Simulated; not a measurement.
# Se8W5TlV, PBE +U: a self-consistent calculation at fixed positions

Program: an electronic-structure code (development build), plane waves with its own PAW datasets. The cell is a crystal's, with a point defect. It was generated, and needn't be a real material.

## Input

Lengths are in Å, energies in eV and positions fractional. Keys for the starting density, mixing and convergence are left out.

```yaml
crystal:
  lattice:
    - [-0.002575, 3.766508, 0.015395]
    - [9.716102, -1.889952, -0.011335]
    - [2.361074, -0.038671, -8.923068]
  atoms:
    - { symbol: Se, position: [0.934696, 0.856918, 0.651825] }
    - { symbol: Se, position: [0.076527, 0.151322, 0.341203] }
    - { symbol: W, position: [0.765574, 0.5759, 0.840609], spin: 1.0 }
    - { symbol: W, position: [0.198479, 0.404769, 0.170124], spin: 1.0 }
    - { symbol: Se, position: [0.671551, 0.326458, 0.002333] }
    - { symbol: Se, position: [0.361343, 0.675149, 0.994305] }
    - { symbol: W, position: [0.137129, 0.309269, 0.528933], spin: 1.0 }
    - { symbol: W, position: [0.860322, 0.6997, 0.475867], spin: 1.0 }
    - { symbol: Se, position: [0.575702, 0.176478, 0.678268] }
    - { symbol: Se, position: [0.420653, 0.836714, 0.316349] }
    - { symbol: Se, position: [0.323769, 0.520079, 0.653818] }
    - { symbol: Se, position: [0.771766, 0.472045, 0.312903] }
    - { symbol: W, position: [0.510339, 0.011674, 0.49303], spin: 1.0 }
    - { symbol: Tl, position: [0.009816, 0.003162, 0.016179] }
    - { symbol: V, position: [0.579256, 0.113601, 0.160746], spin: 2.0 }
kpoints:
  mp_grid: { grid: [5, 2, 2], shift: [0.5, 0.5, 0.0] }
magnetization:
  spin_polarized: true
scf:
  occupations: { method: fermi_dirac }
hamiltonian:
  pseudopotentials: { kind: paw }
  xc: pbe
  hubbard:
    sites: [{ species: V, l: d, u_eff: 1.12 }]
    projectors: all-electron-ortho-atomic
basis:
  ecutwfc: 420
```

## Result

- Free energy: -110028.5217 eV per cell, -7335.2348 eV per atom (its zero depends on the PAW datasets)
- Energy extrapolated to zero smearing: -110028.3000 eV per cell
- Valence electrons: 224
- k-points at the start of the run: 10
- Spin: collinear

Electrons near each atom are the smooth valence density's integral over a sphere (radii in Å: Se 1.40, W 1.40, Tl 1.40, V 1.40). The spheres may overlap, only waves up to 11 Å⁻¹ are summed, and the values aren't ionic charges. The spin moments are the program's own, from other spheres that don't overlap.

| Atom | Electrons | Spin moment, μB |
|---|---|---|
| Se 1 | 15.22 | 0.00 |
| Se 2 | 15.51 | -0.02 |
| W 3 | 12.24 | -0.11 |
| W 4 | 12.46 | -0.24 |
| Se 5 | 15.41 | -0.03 |
| Se 6 | 15.01 | 0.01 |
| W 7 | 12.35 | 0.22 |
| W 8 | 12.28 | 0.50 |
| Se 9 | 15.23 | 0.00 |
| Se 10 | 15.24 | -0.01 |
| Se 11 | 15.22 | 0.00 |
| Se 12 | 15.27 | -0.01 |
| W 13 | 12.46 | -0.43 |
| Tl 14 | 11.29 | 0.06 |
| V 15 | 12.45 | 1.89 |

Eigenvalues of the Hubbard occupation matrices (spin up; spin down):

- V 15 3d: 0.51 0.58 0.62 0.76 0.83; 0.10 0.12 0.15 0.18 0.24

Long-wave Fourier components of the smooth valence density, as its integral over the cell times exp(-iG·r), in electrons:

| h k l | d, Å | Re | Im |
|---|---|---|---|
| 0 1 0 | 9.391 | -7.78 | -12.1 |
| 0 0 1 | 8.922 | -20.6 | -14.0 |
| 0 1 1 | 7.498 | -28.8 | -12.9 |
| 0 1 -1 | 5.772 | -0.22 | 5.45 |
| 0 2 0 | 4.695 | 3.62 | -7.29 |
| 0 2 1 | 4.678 | 14.7 | -8.46 |
| 0 1 2 | 4.501 | -12.1 | -1.02 |
| 0 0 2 | 4.461 | 9.92 | -13.8 |
| 0 2 -1 | 3.776 | -7.52 | -2.88 |
| 0 2 2 | 3.749 | -6.00 | -3.16 |
| 1 0 0 | 3.693 | -10.9 | 6.74 |
| 1 -1 0 | 3.692 | -5.44 | -2.02 |
| 0 1 -2 | 3.681 | 19.6 | 10.7 |
| 1 -1 -1 | 3.484 | -20.0 | -16.7 |

This state isn't known to be the ground state.
